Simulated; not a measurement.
# Pb2As4Sn, a composed functional: a self-consistent calculation at fixed positions

Program: an electronic-structure code (development build), plane waves with its own PAW datasets. The cell is a known structure type with other elements put in, then strained and with its atoms displaced. It was generated, and needn't be a real material.

## Input

Lengths are in Å, energies in eV and positions fractional. Keys for the starting density, mixing and convergence are left out.

```yaml
crystal:
  lattice:
    - [-0.017459, 5.741458, 0.019716]
    - [5.751845, -0.017459, -0.011935]
    - [2.879131, 2.842279, -5.736504]
  atoms:
    - { symbol: Pb, position: [0.480001, 0.518543, 0.034077] }
    - { symbol: Pb, position: [0.212914, 0.739074, 0.532323] }
    - { symbol: As, position: [0.866561, 0.332688, 0.784548] }
    - { symbol: As, position: [0.689658, 0.671063, 0.182885] }
    - { symbol: As, position: [0.322074, 0.912301, 0.77489] }
    - { symbol: As, position: [0.110051, 0.13732, 0.253757] }
    - { symbol: Sn, position: [0.766878, 0.235682, 0.49671] }
kpoints:
  mp_grid: { grid: [4, 4, 3], shift: [0.5, 0.5, 0.0] }
magnetization:
  spin_polarized: false
scf:
  occupations: { method: gaussian, width: 0.0481 }
  lower_state_search: "off"
hamiltonian:
  pseudopotentials: { kind: paw }
  xc: { exchange: { rpbe: 0.78, pbe: 0.22 }, correlation: lda }
basis:
  ecutwfc: 420
```

## Result

- Free energy: -49704.6118 eV per cell, -7100.6588 eV per atom (its zero depends on the PAW datasets)
- Energy extrapolated to zero smearing: -49704.6118 eV per cell
- Valence electrons: 102
- k-points at the start of the run: 24
- Spin: not polarised

Electrons near each atom are the smooth valence density's integral over a sphere (radii in Å: Pb 1.40, As 1.40, Sn 1.40). The spheres may overlap, only waves up to 11 Å⁻¹ are summed, and the values aren't ionic charges.

| Atom | Electrons |
|---|---|
| Pb 1 | 12.43 |
| Pb 2 | 12.24 |
| As 3 | 14.15 |
| As 4 | 14.26 |
| As 5 | 14.12 |
| As 6 | 14.45 |
| Sn 7 | 12.54 |

Long-wave Fourier components of the smooth valence density, as its integral over the cell times exp(-iG·r), in electrons:

| h k l | d, Å | Re | Im |
|---|---|---|---|
| 0 0 1 | 5.740 | -1.66 | 0.29 |
| 0 1 1 | 5.151 | -10.5 | 9.16 |
| 1 0 0 | 5.149 | 1.04 | 0.93 |
| 0 1 0 | 5.134 | -3.72 | -1.95 |
| 1 0 1 | 5.121 | -8.49 | 3.28 |
| 1 -1 0 | 4.076 | -8.01 | -0.49 |
| 1 1 1 | 4.051 | -9.76 | 0.86 |
| 1 -1 -1 | 3.336 | 20.2 | 43.5 |
| 1 1 0 | 3.313 | 22.8 | -37.7 |
| 1 -1 1 | 3.311 | 29.9 | -42.2 |
| 1 1 2 | 3.307 | 26.9 | 38.6 |
| 1 0 -1 | 3.194 | -16.7 | 2.69 |
| 0 1 2 | 3.192 | -0.85 | 12.6 |
| 0 1 -1 | 3.180 | -12.1 | 1.56 |

This state isn't known to be the ground state.
